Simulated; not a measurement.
# SbNi, r2SCAN: a self-consistent calculation at fixed positions

Program: an electronic-structure code (development build), plane waves with its own PAW datasets. The system is an isolated atom, molecule or cluster in a periodic box.

## Input

Lengths are in Å, energies in eV and positions fractional. Keys for the starting density, mixing and convergence are left out.

```yaml
crystal:
  lattice:
    - [13.094339, 0.0, 0.0]
    - [0.0, 9.039634, 0.0]
    - [0.0, 0.0, 11.263252]
  atoms:
    - { symbol: Sb, position: [0.157936, 0.576084, 0.832912] }
    - { symbol: Ni, position: [0.020288, 0.570162, 0.689896] }
kpoints:
  mp_grid: { grid: [1, 1, 1], shift: [0.0, 0.0, 0.0] }
magnetization:
  spin_polarized: false
scf:
  occupations: { method: cold, width: 0.1291 }
  lower_state_search: "off"
hamiltonian:
  pseudopotentials: { kind: paw }
  xc: r2scan
basis:
  ecutwfc: 500
```

## Result

- Free energy: -12338.5544 eV per cell, -6169.2772 eV per atom (its zero depends on the PAW datasets)
- Energy extrapolated to zero smearing: -12338.5282 eV per cell
- Valence electrons: 33
- k-points at the start of the run: 1
- Spin: not polarised

Electrons near each atom are the smooth valence density's integral over a sphere (radii in Å: Sb 1.40, Ni 1.38). The spheres may overlap, only waves up to 11 Å⁻¹ are summed, and the values aren't ionic charges.

| Atom | Electrons |
|---|---|
| Sb 1 | 12.92 |
| Ni 2 | 17.13 |

Long-wave Fourier components of the smooth valence density, as its integral over the cell times exp(-iG·r), in electrons:

| h k l | d, Å | Re | Im |
|---|---|---|---|
| 1 0 0 | 13.094 | 25.4 | -14.5 |
| 0 0 1 | 11.263 | 0.74 | 28.8 |
| 0 1 0 | 9.040 | -28.0 | 13.8 |
| 1 0 1 | 8.539 | 9.70 | 17.7 |
| 1 0 -1 | 8.539 | -14.6 | -27.4 |
| 1 1 0 | 7.439 | -15.6 | 22.7 |
| 1 -1 0 | 7.439 | -28.0 | 1.47 |
| 0 1 1 | 7.050 | -12.4 | -24.1 |
| 0 1 -1 | 7.050 | 11.7 | 25.0 |
| 2 0 0 | 6.547 | 11.0 | -16.4 |
| 1 1 1 | 6.207 | -15.1 | -11.1 |
| 1 1 -1 | 6.207 | 24.0 | 17.3 |
| 1 -1 1 | 6.207 | -0.58 | -19.6 |
| 1 -1 -1 | 6.207 | 0.97 | 29.5 |

This state isn't known to be the ground state.
